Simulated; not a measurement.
# Hg2Er2CoSmO3, r2SCAN: a self-consistent calculation at fixed positions

Program: an electronic-structure code (development build), plane waves with its own PAW datasets. The cell is a stack of two films. It was generated, and needn't be a real material.

## Input

Lengths are in Å, energies in eV and positions fractional. Keys for the starting density, mixing and convergence are left out.

```yaml
crystal:
  lattice:
    - [3.681253, -0.025901, 0.005684]
    - [0.025901, -3.626482, -0.005608]
    - [0.017881, 0.017643, 11.815314]
  atoms:
    - { symbol: Hg, position: [0.585045, 0.563471, 0.225836] }
    - { symbol: Hg, position: [0.503266, 0.543872, 0.527894] }
    - { symbol: Er, position: [0.011067, 0.0856, 0.071349] }
    - { symbol: Er, position: [0.105727, 0.013535, 0.371667] }
    - { symbol: Co, position: [0.635394, 0.476323, 0.878441] }
    - { symbol: Sm, position: [0.117799, 0.070223, 0.706238] }
    - { symbol: O, position: [0.587074, 0.528852, 0.723065] }
    - { symbol: O, position: [0.637918, 0.994821, 0.897944] }
    - { symbol: O, position: [0.103929, 0.568816, 0.886928] }
kpoints:
  mp_grid: { grid: [5, 5, 2], shift: [0.0, 0.5, 0.5] }
magnetization:
  spin_polarized: false
scf:
  occupations: { method: fermi_dirac, width: 0.0427 }
  lower_state_search: standard
hamiltonian:
  pseudopotentials: { kind: paw }
  xc: r2scan
basis:
  ecutwfc: 500
```

## Result

- Free energy: -66943.0830 eV per cell, -7438.1203 eV per atom (its zero depends on the PAW datasets)
- Energy extrapolated to zero smearing: -66942.9343 eV per cell
- Valence electrons: 135
- k-points at the start of the run: 25
- Spin: not polarised

Electrons near each atom are the smooth valence density's integral over a sphere (radii in Å: Hg 1.40, Er 1.40, Co 1.39, Sm 1.40, O 0.95). The spheres may overlap, only waves up to 11 Å⁻¹ are summed, and the values aren't ionic charges.

| Atom | Electrons |
|---|---|
| Hg 1 | 18.77 |
| Hg 2 | 18.73 |
| Er 3 | 19.90 |
| Er 4 | 20.02 |
| Co 5 | 18.23 |
| Sm 6 | 13.64 |
| O 7 | 5.71 |
| O 8 | 5.74 |
| O 9 | 5.71 |

Long-wave Fourier components of the smooth valence density, as its integral over the cell times exp(-iG·r), in electrons:

| h k l | d, Å | Re | Im |
|---|---|---|---|
| 0 0 1 | 11.815 | 4.40 | -0.97 |
| 0 0 2 | 5.908 | -2.47 | 10.7 |
| 0 0 3 | 3.938 | -6.73 | 1.50 |
| 1 0 0 | 3.681 | -2.77 | 3.10 |
| 0 1 0 | 3.626 | -5.65 | -3.39 |
| 1 0 1 | 3.517 | 6.62 | 7.17 |
| 1 0 -1 | 3.511 | 14.2 | 24.9 |
| 0 1 -1 | 3.470 | -1.33 | 4.04 |
| 0 1 1 | 3.464 | 5.39 | -20.1 |
| 1 0 2 | 3.128 | 2.52 | -4.37 |
| 1 0 -2 | 3.120 | 6.70 | -0.48 |
| 0 1 -2 | 3.095 | 8.42 | -1.04 |
| 0 1 2 | 3.086 | 0.67 | -5.79 |
| 0 0 4 | 2.954 | -10.9 | -0.84 |

This state isn't known to be the ground state.
